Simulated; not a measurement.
# GeSrP2O8, a composed functional: a self-consistent calculation at fixed positions

Program: an electronic-structure code (development build), plane waves with its own PAW datasets. The cell is strained, with displaced atoms. It was generated, and needn't be a real material.

## Input

Lengths are in Å, energies in eV and positions fractional. Keys for the starting density, mixing and convergence are left out.

```yaml
crystal:
  lattice:
    - [4.085962, 2.515248, 0.034554]
    - [4.020157, -2.413155, 0.077506]
    - [0.432554, 0.068901, -7.4111]
  atoms:
    - { symbol: Ge, position: [0.001902, 0.999513, 0.006724] }
    - { symbol: Sr, position: [0.992032, 0.00445, 0.500308] }
    - { symbol: P, position: [0.371448, 0.3651, 0.794463] }
    - { symbol: P, position: [0.631837, 0.636213, 0.205159] }
    - { symbol: O, position: [0.232771, 0.231924, 0.954624] }
    - { symbol: O, position: [0.764535, 0.768377, 0.049648] }
    - { symbol: O, position: [0.31262, 0.306592, 0.600208] }
    - { symbol: O, position: [0.693988, 0.686259, 0.403327] }
    - { symbol: O, position: [0.73191, 0.228048, 0.811826] }
    - { symbol: O, position: [0.76176, 0.270997, 0.189284] }
    - { symbol: O, position: [0.278391, 0.765602, 0.187736] }
    - { symbol: O, position: [0.23351, 0.730623, 0.81249] }
kpoints:
  mp_grid: { grid: [4, 4, 3], shift: [0.5, 0.5, 0.0] }
magnetization:
  spin_polarized: false
scf:
  occupations: { method: cold, width: 0.017 }
  lower_state_search: "off"
hamiltonian:
  pseudopotentials: { kind: paw }
  xc: { exchange: { rpw86: 0.12, rpbe: 0.88 }, correlation: pbe }
basis:
  ecutwfc: 420
```

## Result

- Free energy: -13943.0985 eV per cell, -1161.9249 eV per atom (its zero depends on the PAW datasets)
- Energy extrapolated to zero smearing: -13943.0985 eV per cell
- Valence electrons: 82
- k-points at the start of the run: 24
- Spin: not polarised

Electrons near each atom are the smooth valence density's integral over a sphere (radii in Å: Ge 1.40, Sr 1.40, P 1.39, O 0.95). The spheres may overlap, only waves up to 11 Å⁻¹ are summed, and the values aren't ionic charges.

| Atom | Electrons |
|---|---|
| Ge 1 | 14.36 |
| Sr 2 | 7.99 |
| P 3 | 9.51 |
| P 4 | 9.76 |
| O 5 | 5.91 |
| O 6 | 5.95 |
| O 7 | 5.87 |
| O 8 | 5.85 |
| O 9 | 5.95 |
| O 10 | 6.00 |
| O 11 | 6.00 |
| O 12 | 5.98 |

Long-wave Fourier components of the smooth valence density, as its integral over the cell times exp(-iG·r), in electrons:

| h k l | d, Å | Re | Im |
|---|---|---|---|
| 0 0 1 | 7.415 | 16.8 | -0.56 |
| 1 0 0 | 4.256 | 10.3 | 0.38 |
| 0 1 0 | 4.163 | 11.0 | -0.20 |
| 1 1 0 | 4.048 | 18.7 | -0.07 |
| 1 0 1 | 3.754 | 19.3 | -0.78 |
| 0 0 2 | 3.708 | 9.67 | -1.14 |
| 0 1 1 | 3.642 | 19.4 | 0.10 |
| 1 0 -1 | 3.632 | -3.84 | -0.43 |
| 1 1 1 | 3.621 | -3.24 | -0.56 |
| 0 1 -1 | 3.618 | -3.43 | 0.36 |
| 1 1 -1 | 3.489 | 19.8 | 0.06 |
| 1 0 2 | 2.850 | 13.2 | -0.25 |
| 1 1 2 | 2.796 | -5.09 | -0.63 |
| 0 1 2 | 2.780 | 12.6 | -0.85 |

This state isn't known to be the ground state.
